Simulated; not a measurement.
# Li4Si2O6, a composed functional: a self-consistent calculation at fixed positions

Program: an electronic-structure code (development build), plane waves with its own PAW datasets. The cell is a slab in vacuum. It was generated, and needn't be a real material.

## Input

Lengths are in Å, energies in eV and positions fractional. Keys for the starting density, mixing and convergence are left out.

```yaml
crystal:
  lattice:
    - [5.602399, 0.0, 0.0]
    - [-2.8526, 4.618659, 0.0]
    - [0.0, 0.0, 15.91193]
  atoms:
    - { symbol: Li, position: [0.513239, 0.353253, 0.052935] }
    - { symbol: Li, position: [0.489924, 0.671099, 0.201429] }
    - { symbol: Li, position: [0.17808, 0.658645, 0.049769] }
    - { symbol: Li, position: [0.840546, 0.360286, 0.200912] }
    - { symbol: Si, position: [0.180499, 0.016725, 0.206676] }
    - { symbol: Si, position: [0.842739, 0.001411, 0.057521] }
    - { symbol: O, position: [0.467034, 0.340638, 0.230284] }
    - { symbol: O, position: [0.535613, 0.717146, 0.08134] }
    - { symbol: O, position: [0.174569, 0.736335, 0.224426] }
    - { symbol: O, position: [0.836304, 0.302989, 0.077032] }
    - { symbol: O, position: [0.12028, 0.011515, 0.095686] }
    - { symbol: O, position: [0.908784, 0.034715, 0.245635] }
kpoints:
  mp_grid: { grid: [4, 4, 1], shift: [0.5, 0.0, 0.0] }
magnetization:
  spin_polarized: false
scf:
  occupations: { method: fermi_dirac, width: 0.0112 }
  lower_state_search: "off"
hamiltonian:
  pseudopotentials: { kind: paw }
  xc: { exchange: r2scan, correlation: pbe }
basis:
  ecutwfc: 500
```

## Result

- Free energy: -5519.7420 eV per cell, -459.9785 eV per atom (its zero depends on the PAW datasets)
- Energy extrapolated to zero smearing: -5519.7387 eV per cell
- Valence electrons: 56
- k-points at the start of the run: 8
- Spin: not polarised

Electrons near each atom are the smooth valence density's integral over a sphere (radii in Å: Li 1.40, Si 1.40, O 0.95). The spheres may overlap, only waves up to 11 Å⁻¹ are summed, and the values aren't ionic charges.

| Atom | Electrons |
|---|---|
| Li 1 | 3.04 |
| Li 2 | 3.72 |
| Li 3 | 3.15 |
| Li 4 | 3.26 |
| Si 5 | 6.66 |
| Si 6 | 5.71 |
| O 7 | 5.76 |
| O 8 | 5.82 |
| O 9 | 5.90 |
| O 10 | 5.79 |
| O 11 | 5.91 |
| O 12 | 5.69 |

Long-wave Fourier components of the smooth valence density, as its integral over the cell times exp(-iG·r), in electrons:

| h k l | d, Å | Re | Im |
|---|---|---|---|
| 0 0 1 | 15.912 | 28.8 | -39.5 |
| 0 0 2 | 7.956 | -9.38 | -28.9 |
| 0 0 3 | 5.304 | -7.29 | -2.31 |
| 1 -1 0 | 4.814 | 3.68 | 0.83 |
| 1 0 0 | 4.767 | 2.95 | -0.99 |
| 0 1 0 | 4.619 | 3.33 | -0.42 |
| 1 -1 1 | 4.608 | -0.53 | -1.45 |
| 1 -1 -1 | 4.608 | 1.35 | 5.52 |
| 1 0 1 | 4.566 | -1.62 | -1.17 |
| 1 0 -1 | 4.566 | 3.14 | 3.70 |
| 0 1 1 | 4.436 | 0.45 | -2.71 |
| 0 1 -1 | 4.436 | 1.08 | 2.98 |
| 1 -1 2 | 4.119 | -2.11 | 2.88 |
| 1 -1 -2 | 4.119 | -3.55 | 4.39 |

This state isn't known to be the ground state.
